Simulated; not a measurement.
# Ge2Au2Y2, r2SCAN: a self-consistent calculation at fixed positions

Program: an electronic-structure code (development build), plane waves with its own PAW datasets. The cell is a known structure type with other elements put in, at an estimated volume, with no exact symmetry. It was generated, and needn't be a real material.

## Input

Lengths are in Å, energies in eV and positions fractional. Keys for the starting density, mixing and convergence are left out.

```yaml
crystal:
  lattice:
    - [2.19638357, 3.85277317, -0.06436803]
    - [-2.2497846, 3.88360446, -0.01527195]
    - [-0.08136642, -0.07620231, 7.57199045]
  atoms:
    - { symbol: Ge, position: [0.315107, 0.341315, 0.813361] }
    - { symbol: Ge, position: [0.66613, 0.618484, 0.361256] }
    - { symbol: Au, position: [0.339376, 0.326738, 0.271365] }
    - { symbol: Au, position: [0.655087, 0.657069, 0.720322] }
    - { symbol: "Y", position: [0.030277, 0.987578, 0.02082] }
    - { symbol: "Y", position: [0.963038, 0.968739, 0.521654] }
kpoints:
  mp_grid: { grid: [5, 5, 3], shift: [0.0, 0.5, 0.0] }
magnetization:
  spin_polarized: false
scf:
  occupations: { method: methfessel_paxton, width: 0.0159 }
  lower_state_search: "off"
hamiltonian:
  pseudopotentials: { kind: paw }
  xc: r2scan
basis:
  ecutwfc: 500
```

## Result

- Free energy: -42657.1472 eV per cell, -7109.5245 eV per atom (its zero depends on the PAW datasets)
- Energy extrapolated to zero smearing: -42657.1472 eV per cell
- Valence electrons: 88
- k-points at the start of the run: 38
- Spin: not polarised

Electrons near each atom are the smooth valence density's integral over a sphere (radii in Å: Ge 1.40, Au 1.40, Y 1.40). The spheres may overlap, only waves up to 11 Å⁻¹ are summed, and the values aren't ionic charges.

| Atom | Electrons |
|---|---|
| Ge 1 | 13.05 |
| Ge 2 | 13.20 |
| Au 3 | 17.98 |
| Au 4 | 18.03 |
| Y 5 | 8.72 |
| Y 6 | 8.92 |

Long-wave Fourier components of the smooth valence density, as the integral over the cell of the density times exp(-iG·r), in electrons:

| h k l | d, Å | Re | Im |
|---|---|---|---|
| 0 0 1 | 7.569 | -8.96 | 1.95 |
| 0 1 0 | 3.878 | -15.2 | -0.71 |
| 1 1 0 | 3.867 | -8.30 | -0.35 |
| 1 0 0 | 3.831 | -12.3 | -0.59 |
| 0 0 2 | 3.785 | -23.2 | 13.8 |
| 1 1 -1 | 3.473 | -5.49 | 9.59 |
| 0 1 1 | 3.464 | -3.96 | -9.63 |
| 1 0 -1 | 3.459 | 10.3 | -12.6 |
| 0 1 -1 | 3.439 | 13.7 | -8.80 |
| 1 1 1 | 3.416 | 8.24 | 5.52 |
| 1 0 1 | 3.378 | -2.07 | -12.6 |
| 1 1 -2 | 2.733 | 23.7 | 5.76 |
| 1 0 -2 | 2.732 | 19.3 | 14.0 |
| 0 1 2 | 2.721 | 29.1 | -5.45 |

This state isn't known to be the ground state.
